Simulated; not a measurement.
# PdNiBe4, PBE: a self-consistent calculation at fixed positions

Program: an electronic-structure code (development build), plane waves with its own PAW datasets. The cell is a crystal's, with a point defect. It was generated, and needn't be a real material.

## Input

Lengths are in Å, energies in eV and positions fractional. Keys for the starting density, mixing and convergence are left out.

```yaml
crystal:
  lattice:
    - [0.023426, 2.992994, 2.919656]
    - [3.022962, 0.048499, 2.894583]
    - [3.026389, 2.971348, 0.045072]
  atoms:
    - { symbol: Pd, position: [0.94971, 0.054225, 0.946506] }
    - { symbol: Ni, position: [0.226866, 0.214939, 0.278702] }
    - { symbol: Be, position: [0.604767, 0.639415, 0.599629] }
    - { symbol: Be, position: [0.147206, 0.638004, 0.572675] }
    - { symbol: Be, position: [0.601016, 0.574378, 0.157475] }
    - { symbol: Be, position: [0.577613, 0.127242, 0.661191] }
kpoints:
  mp_grid: { grid: [5, 5, 5], shift: [0.5, 0.5, 0.0] }
magnetization:
  spin_polarized: false
scf:
  occupations: { method: fermi_dirac, width: 0.0128 }
  lower_state_search: "off"
hamiltonian:
  pseudopotentials: { kind: paw }
  xc: pbe
basis:
  ecutwfc: 420
```

## Result

- Free energy: -13184.3370 eV per cell, -2197.3895 eV per atom (its zero depends on the PAW datasets)
- Energy extrapolated to zero smearing: -13184.3360 eV per cell
- Valence electrons: 44
- k-points at the start of the run: 63
- Spin: not polarised

Electrons near each atom are the smooth valence density's integral over a sphere (radii in Å: Pd 1.40, Ni 1.38, Be 1.31). The spheres may overlap, only waves up to 11 Å⁻¹ are summed, and the values aren't ionic charges.

| Atom | Electrons |
|---|---|
| Pd 1 | 17.84 |
| Ni 2 | 18.22 |
| Be 3 | 2.74 |
| Be 4 | 2.75 |
| Be 5 | 2.71 |
| Be 6 | 2.80 |

Long-wave Fourier components of the smooth valence density, as its integral over the cell times exp(-iG·r), in electrons:

| h k l | d, Å | Re | Im |
|---|---|---|---|
| 1 1 1 | 3.452 | 8.43 | 16.8 |
| 1 0 0 | 3.417 | 12.5 | -9.58 |
| 0 0 1 | 3.381 | 7.89 | -9.08 |
| 0 1 0 | 3.377 | 13.8 | -17.2 |
| 0 1 1 | 3.013 | -1.63 | -0.61 |
| 1 0 1 | 2.957 | -4.22 | 7.51 |
| 1 1 0 | 2.884 | -0.91 | -5.04 |
| 1 1 2 | 2.120 | 17.4 | 4.88 |
| 1 -1 0 | 2.101 | 17.2 | 3.99 |
| 1 2 1 | 2.090 | 17.8 | 4.12 |
| 2 1 1 | 2.090 | 16.6 | 8.22 |
| 1 0 -1 | 2.076 | 18.1 | 3.39 |
| 0 1 -1 | 2.040 | 15.7 | -0.74 |
| 1 2 2 | 1.818 | 8.06 | -7.45 |

This state isn't known to be the ground state.
